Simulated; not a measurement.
# Hg4Pt4Cu4Cl4, r2SCAN: a self-consistent calculation at fixed positions

Program: an electronic-structure code (development build), plane waves with its own PAW datasets. The cell is a known structure type with other elements put in, at an estimated volume. It was generated, and needn't be a real material.

## Input

Lengths are in Å, energies in eV and positions fractional. Keys for the starting density, mixing and convergence are left out.

```yaml
crystal:
  lattice:
    - [6.715797, 0.0, 0.0]
    - [0.0, 12.336181, 0.0]
    - [0.0, 0.0, 4.112608]
  atoms:
    - { symbol: Hg, position: [0.10824, 0.2606, 0.0] }
    - { symbol: Hg, position: [0.89176, 0.7394, 0.0] }
    - { symbol: Hg, position: [0.60824, 0.2394, 0.0] }
    - { symbol: Hg, position: [0.39176, 0.7606, 0.0] }
    - { symbol: Pt, position: [0.3394, 0.1118, 0.0] }
    - { symbol: Pt, position: [0.6606, 0.8882, 0.0] }
    - { symbol: Pt, position: [0.8394, 0.3882, 0.0] }
    - { symbol: Pt, position: [0.1606, 0.6118, 0.0] }
    - { symbol: Cu, position: [0.2445, 0.0461, 0.5] }
    - { symbol: Cu, position: [0.7555, 0.9539, 0.5] }
    - { symbol: Cu, position: [0.7445, 0.4539, 0.5] }
    - { symbol: Cu, position: [0.2555, 0.5461, 0.5] }
    - { symbol: Cl, position: [0.3545, 0.3767, 0.5] }
    - { symbol: Cl, position: [0.6455, 0.6233, 0.5] }
    - { symbol: Cl, position: [0.8545, 0.1233, 0.5] }
    - { symbol: Cl, position: [0.1455, 0.8767, 0.5] }
kpoints:
  mp_grid: { grid: [3, 2, 5], shift: [0.5, 0.0, 0.0] }
magnetization:
  spin_polarized: false
scf:
  occupations: { method: fermi_dirac }
  lower_state_search: "off"
hamiltonian:
  pseudopotentials: { kind: paw }
  xc: r2scan
basis:
  ecutwfc: 500
```

## Result

- Free energy: -136312.8812 eV per cell, -8519.5551 eV per atom (its zero depends on the PAW datasets)
- Energy extrapolated to zero smearing: -136312.8531 eV per cell
- Valence electrons: 256
- k-points at the start of the run: 12
- Spin: not polarised

Electrons near each atom are the smooth valence density's integral over a sphere (radii in Å: Hg 1.40, Pt 1.40, Cu 1.40, Cl 1.28). The spheres may overlap, only waves up to 11 Å⁻¹ are summed, and the values aren't ionic charges.

| Atom | Electrons |
|---|---|
| Hg 1 | 18.83 |
| Hg 2 | 18.83 |
| Hg 3 | 18.83 |
| Hg 4 | 18.83 |
| Pt 5 | 17.30 |
| Pt 6 | 17.30 |
| Pt 7 | 17.30 |
| Pt 8 | 17.30 |
| Cu 9 | 18.85 |
| Cu 10 | 18.85 |
| Cu 11 | 18.85 |
| Cu 12 | 18.85 |
| Cl 13 | 6.24 |
| Cl 14 | 6.24 |
| Cl 15 | 6.24 |
| Cl 16 | 6.24 |

Long-wave Fourier components of the smooth valence density, as its integral over the cell times exp(-iG·r), in electrons:

| h k l | d, Å | Re | Im |
|---|---|---|---|
| 0 2 0 | 6.168 | -0.04 | 0.00 |
| 1 1 0 | 5.898 | -16.5 | 0.00 |
| 1 -1 0 | 5.898 | -16.5 | 0.00 |
| 1 2 0 | 4.543 | -62.6 | 0.00 |
| 1 -2 0 | 4.543 | 62.6 | 0.00 |
| 0 0 1 | 4.113 | 31.1 | 0.00 |
| 1 3 0 | 3.507 | 16.5 | 0.00 |
| 1 -3 0 | 3.507 | 16.5 | 0.00 |
| 0 2 1 | 3.422 | -98.6 | 0.00 |
| 0 2 -1 | 3.422 | -98.6 | 0.00 |
| 1 1 1 | 3.373 | -31.3 | 0.00 |
| 1 1 -1 | 3.373 | -31.3 | 0.00 |
| 1 -1 1 | 3.373 | -31.3 | 0.00 |
| 1 -1 -1 | 3.373 | -31.3 | 0.00 |

This state isn't known to be the ground state.
